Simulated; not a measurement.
# Li2PtSnS4, a composed functional: a self-consistent calculation at fixed positions

Program: an electronic-structure code (development build), plane waves with its own PAW datasets. The cell is a known structure type with other elements put in, then strained and with its atoms displaced. It was generated, and needn't be a real material.

## Input

Lengths are in Å, energies in eV and positions fractional. Keys for the starting density, mixing and convergence are left out.

```yaml
crystal:
  lattice:
    - [-3.236197, 3.095421, 3.919463]
    - [3.306359, -3.164682, 4.035962]
    - [3.224544, 3.153029, -3.977336]
  atoms:
    - { symbol: Li, position: [0.743109, 0.246267, 0.504554] }
    - { symbol: Li, position: [0.253903, 0.739366, 0.498722] }
    - { symbol: Pt, position: [0.497863, 0.492635, 0.002359] }
    - { symbol: Sn, position: [0.990637, 0.991572, 0.99229] }
    - { symbol: S, position: [0.342761, 0.353805, 0.379316] }
    - { symbol: S, position: [0.647551, 0.02618, 0.991202] }
    - { symbol: S, position: [0.969656, 0.962048, 0.619932] }
    - { symbol: S, position: [0.030739, 0.64967, 0.003582] }
kpoints:
  mp_grid: { grid: [4, 4, 4], shift: [0.5, 0.5, 0.5] }
magnetization:
  spin_polarized: false
scf:
  occupations: { method: fermi_dirac }
  lower_state_search: "off"
hamiltonian:
  pseudopotentials: { kind: paw }
  xc:
    exchange: { pbe: { weight: 1.0, kappa: 0.733, mu: 0.2654 } }
    correlation: { pbe: { weight: 1.0, beta: 0.087 } }
basis:
  ecutwfc: 420
```

## Result

- Free energy: -22672.0153 eV per cell, -2834.0019 eV per atom (its zero depends on the PAW datasets)
- Energy extrapolated to zero smearing: -22671.9367 eV per cell
- Valence electrons: 62
- k-points at the start of the run: 32
- Spin: not polarised

Electrons near each atom are the smooth valence density's integral over a sphere (radii in Å: Li 1.40, Pt 1.40, Sn 1.40, S 1.32). The spheres may overlap, only waves up to 11 Å⁻¹ are summed, and the values aren't ionic charges.

| Atom | Electrons |
|---|---|
| Li 1 | 2.78 |
| Li 2 | 2.93 |
| Pt 3 | 16.39 |
| Sn 4 | 13.39 |
| S 5 | 5.45 |
| S 6 | 5.57 |
| S 7 | 5.51 |
| S 8 | 5.47 |

Long-wave Fourier components of the smooth valence density, as its integral over the cell times exp(-iG·r), in electrons:

| h k l | d, Å | Re | Im |
|---|---|---|---|
| 0 1 0 | 5.091 | -0.38 | 0.30 |
| 1 0 -1 | 5.004 | 0.19 | 0.08 |
| 0 1 -1 | 4.956 | -0.05 | -1.32 |
| 1 0 0 | 4.871 | -0.28 | 0.28 |
| 1 -1 0 | 4.522 | 22.5 | -0.09 |
| 0 0 1 | 4.507 | 22.5 | 0.48 |
| 1 1 -1 | 3.977 | 12.5 | 1.23 |
| 1 -1 -1 | 3.265 | 15.3 | -0.59 |
| 1 -1 1 | 3.124 | 15.2 | -0.32 |
| 0 2 -1 | 3.024 | 22.3 | -6.54 |
| 1 1 -2 | 2.983 | 21.9 | 9.65 |
| 1 1 0 | 2.981 | 21.7 | 10.1 |
| 2 0 -1 | 2.950 | 21.9 | -7.04 |
| 1 -2 0 | 2.744 | -3.57 | 5.10 |

This state isn't known to be the ground state.
